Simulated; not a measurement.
# Ca4Li2, BLYP: a self-consistent calculation at fixed positions

Program: an electronic-structure code (development build), plane waves with its own PAW datasets. The cell is a known structure type with other elements put in, at an estimated volume, with no exact symmetry. It was generated, and needn't be a real material.

## Input

Lengths are in Å, energies in eV and positions fractional. Keys for the starting density, mixing and convergence are left out.

```yaml
crystal:
  lattice:
    - [-0.04981581, 4.56613588, 0.01457631]
    - [4.52740568, -0.04981581, 0.03991472]
    - [2.17172344, 2.2336664, -7.68557879]
  atoms:
    - { symbol: Ca, position: [0.506901, 0.995869, 0.987824] }
    - { symbol: Ca, position: [0.002145, 0.523262, 0.019298] }
    - { symbol: Ca, position: [0.342249, 0.288704, 0.367126] }
    - { symbol: Ca, position: [0.624073, 0.552575, 0.689114] }
    - { symbol: Li, position: [0.161719, 0.163436, 0.733619] }
    - { symbol: Li, position: [0.864191, 0.809882, 0.265992] }
kpoints:
  mp_grid: { grid: [4, 4, 3], shift: [0.5, 0.5, 0.5] }
magnetization:
  spin_polarized: false
scf:
  occupations: { method: fermi_dirac }
  lower_state_search: "off"
hamiltonian:
  pseudopotentials: { kind: paw }
  xc: blyp
basis:
  ecutwfc: 420
```

## Result

- Free energy: -7697.8174 eV per cell, -1282.9696 eV per atom (its zero depends on the PAW datasets)
- Energy extrapolated to zero smearing: -7697.7367 eV per cell
- Valence electrons: 46
- k-points at the start of the run: 24
- Spin: not polarised

Electrons near each atom are the smooth valence density's integral over a sphere (radii in Å: Ca 1.40, Li 1.40). The spheres may overlap, only waves up to 11 Å⁻¹ are summed, and the values aren't ionic charges.

| Atom | Electrons |
|---|---|
| Ca 1 | 8.63 |
| Ca 2 | 8.61 |
| Ca 3 | 8.43 |
| Ca 4 | 8.51 |
| Li 5 | 2.81 |
| Li 6 | 2.71 |

Long-wave Fourier components of the smooth valence density, as its integral over the cell times exp(-iG·r), in electrons:

| h k l | d, Å | Re | Im |
|---|---|---|---|
| 0 0 1 | 7.712 | 7.96 | 1.29 |
| 1 0 0 | 4.386 | -6.41 | -0.98 |
| 1 0 1 | 4.370 | -1.30 | -1.17 |
| 0 1 0 | 4.364 | -6.48 | -3.28 |
| 0 1 1 | 4.322 | 0.44 | 1.75 |
| 0 0 2 | 3.856 | 3.47 | 1.41 |
| 0 1 -1 | 3.427 | 5.72 | 7.06 |
| 1 0 -1 | 3.425 | 8.32 | 5.04 |
| 1 0 2 | 3.402 | 8.51 | -4.86 |
| 0 1 2 | 3.368 | 9.53 | 4.81 |
| 1 -1 0 | 3.250 | 2.83 | -5.47 |
| 1 1 1 | 3.179 | 1.82 | 5.60 |
| 1 -1 1 | 3.003 | -16.5 | 2.94 |
| 1 -1 -1 | 2.987 | -16.7 | 0.79 |

This state isn't known to be the ground state.
